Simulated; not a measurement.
# I2Eu2O4H8, r2SCAN: a self-consistent calculation at fixed positions

Program: an electronic-structure code (development build), plane waves with its own PAW datasets. The cell is a known structure type with other elements put in, then strained and with its atoms displaced. It was generated, and needn't be a real material.

## Input

Lengths are in Å, energies in eV and positions fractional. Keys for the starting density, mixing and convergence are left out.

```yaml
crystal:
  lattice:
    - [5.985809, 0.010978, -0.00776]
    - [2.94432, 6.952099, -0.01053]
    - [1.231051, 3.402651, 6.791699]
  atoms:
    - { symbol: I, position: [0.266196, 0.121865, 0.230133] }
    - { symbol: I, position: [0.745525, 0.869452, 0.769269] }
    - { symbol: Eu, position: [0.304699, 0.412581, 0.478697] }
    - { symbol: Eu, position: [0.699976, 0.591431, 0.522932] }
    - { symbol: O, position: [0.984061, 0.711464, 0.30878] }
    - { symbol: O, position: [0.003844, 0.311272, 0.665159] }
    - { symbol: O, position: [0.602026, 0.485418, 0.291855] }
    - { symbol: O, position: [0.378882, 0.503604, 0.707699] }
    - { symbol: H, position: [0.975207, 0.722032, 0.169383] }
    - { symbol: H, position: [0.015341, 0.286525, 0.843402] }
    - { symbol: H, position: [0.084123, 0.805752, 0.285325] }
    - { symbol: H, position: [0.938283, 0.167019, 0.726796] }
    - { symbol: H, position: [0.555262, 0.628988, 0.169792] }
    - { symbol: H, position: [0.430248, 0.385229, 0.8179] }
    - { symbol: H, position: [0.750755, 0.349792, 0.270483] }
    - { symbol: H, position: [0.245162, 0.639619, 0.730268] }
kpoints:
  mp_grid: { grid: [3, 3, 3], shift: [0.5, 0.5, 0.5] }
magnetization:
  spin_polarized: false
scf:
  occupations: { method: gaussian, width: 0.0103 }
  lower_state_search: standard
hamiltonian:
  pseudopotentials: { kind: paw }
  xc: r2scan
basis:
  ecutwfc: 500
```

## Result

- Free energy: -35004.1963 eV per cell, -2187.7623 eV per atom (its zero depends on the PAW datasets)
- Energy extrapolated to zero smearing: -35004.1963 eV per cell
- Valence electrons: 100
- k-points at the start of the run: 14
- Spin: not polarised

Electrons near each atom are the smooth valence density's integral over a sphere (radii in Å: I 1.40, Eu 1.40, O 0.95, H 0.66). The spheres may overlap, only waves up to 11 Å⁻¹ are summed, and the values aren't ionic charges.

| Atom | Electrons |
|---|---|
| I 1 | 15.07 |
| I 2 | 15.07 |
| Eu 3 | 15.06 |
| Eu 4 | 15.05 |
| O 5 | 5.98 |
| O 6 | 5.82 |
| O 7 | 5.94 |
| O 8 | 6.08 |
| H 9 | 0.85 |
| H 10 | 0.57 |
| H 11 | 0.88 |
| H 12 | 0.66 |
| H 13 | 0.91 |
| H 14 | 1.30 |
| H 15 | 0.70 |
| H 16 | 0.74 |

Long-wave Fourier components of the smooth valence density, as its integral over the cell times exp(-iG·r), in electrons:

| h k l | d, Å | Re | Im |
|---|---|---|---|
| 0 0 1 | 6.797 | -32.3 | -0.23 |
| 0 1 0 | 6.215 | -19.9 | 0.64 |
| 0 1 1 | 6.156 | 18.8 | -0.91 |
| 1 0 0 | 5.505 | -6.57 | 0.00 |
| 1 1 0 | 5.154 | -20.3 | 1.17 |
| 1 1 1 | 5.019 | -8.92 | -0.70 |
| 1 0 -1 | 4.340 | 26.1 | -1.23 |
| 1 0 1 | 4.218 | -15.1 | 1.16 |
| 0 1 -1 | 3.816 | 34.0 | 1.40 |
| 0 1 2 | 3.775 | -30.3 | -0.64 |
| 1 2 1 | 3.652 | -12.9 | 1.89 |
| 1 1 -1 | 3.561 | 11.5 | 0.80 |
| 1 -1 -1 | 3.557 | 17.1 | -1.00 |
| 1 -1 0 | 3.533 | 37.1 | -0.76 |

This state isn't known to be the ground state.
